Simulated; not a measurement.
# Li2CaF8Hf, PBE: a self-consistent calculation at fixed positions

Program: an electronic-structure code (development build), plane waves with its own PAW datasets. The cell is strained, with displaced atoms. It was generated, and needn't be a real material.

## Input

Lengths are in Å, energies in eV and positions fractional. Keys for the starting density, mixing and convergence are left out.

```yaml
crystal:
  lattice:
    - [-0.015998, 5.298675, -0.122732]
    - [5.202162, -0.015998, -0.07194]
    - [2.667221, 2.767822, -5.386164]
  atoms:
    - { symbol: Li, position: [0.485984, 0.491953, 0.010536] }
    - { symbol: Ca, position: [0.979493, 0.055113, 0.993229] }
    - { symbol: F, position: [0.576528, 0.702207, 0.175787] }
    - { symbol: F, position: [0.310336, 0.723247, 0.817272] }
    - { symbol: F, position: [0.212458, 0.124172, 0.226528] }
    - { symbol: F, position: [0.868166, 0.441605, 0.836283] }
    - { symbol: F, position: [0.021854, 0.654316, 0.340401] }
    - { symbol: F, position: [0.371362, 0.386975, 0.668938] }
    - { symbol: F, position: [0.635385, 0.060428, 0.324399] }
    - { symbol: F, position: [0.927243, 0.936933, 0.688115] }
    - { symbol: Hf, position: [0.22831, 0.72876, 0.531588] }
    - { symbol: Li, position: [0.777135, 0.215935, 0.492588] }
kpoints:
  mp_grid: { grid: [4, 4, 4], shift: [0.5, 0.5, 0.0] }
magnetization:
  spin_polarized: false
scf:
  occupations: { method: fermi_dirac }
  lower_state_search: "off"
hamiltonian:
  pseudopotentials: { kind: paw }
  xc: pbe
basis:
  ecutwfc: 420
```

## Result

- Free energy: -24433.5338 eV per cell, -2036.1278 eV per atom (its zero depends on the PAW datasets)
- Energy extrapolated to zero smearing: -24433.5338 eV per cell
- Valence electrons: 98
- k-points at the start of the run: 32
- Spin: not polarised

Electrons near each atom are the smooth valence density's integral over a sphere (radii in Å: Li 1.40, Ca 1.40, F 0.96, Hf 1.40). The spheres may overlap, only waves up to 11 Å⁻¹ are summed, and the values aren't ionic charges.

| Atom | Electrons |
|---|---|
| Li 1 | 3.42 |
| Ca 2 | 8.69 |
| F 3 | 6.72 |
| F 4 | 6.75 |
| F 5 | 6.74 |
| F 6 | 6.81 |
| F 7 | 6.72 |
| F 8 | 6.79 |
| F 9 | 6.75 |
| F 10 | 6.76 |
| Hf 11 | 24.21 |
| Li 12 | 2.91 |

Long-wave Fourier components of the smooth valence density, as its integral over the cell times exp(-iG·r), in electrons:

| h k l | d, Å | Re | Im |
|---|---|---|---|
| 0 0 1 | 5.283 | -15.9 | 3.90 |
| 1 0 1 | 4.825 | 6.42 | 25.3 |
| 0 1 1 | 4.719 | -0.57 | -28.4 |
| 1 0 0 | 4.646 | 9.56 | -20.4 |
| 0 1 0 | 4.615 | 1.38 | 23.1 |
| 1 -1 0 | 3.723 | -11.9 | 4.64 |
| 1 1 1 | 3.697 | -16.1 | -3.94 |
| 1 1 2 | 3.107 | 25.6 | -5.49 |
| 1 -1 1 | 3.062 | 21.2 | 1.47 |
| 1 -1 -1 | 3.025 | 25.0 | 6.50 |
| 1 0 2 | 2.998 | -4.62 | -3.00 |
| 1 1 0 | 2.956 | 24.7 | 7.01 |
| 0 1 2 | 2.955 | 2.49 | 7.30 |
| 0 1 -1 | 2.879 | 4.07 | -5.63 |

This state isn't known to be the ground state.
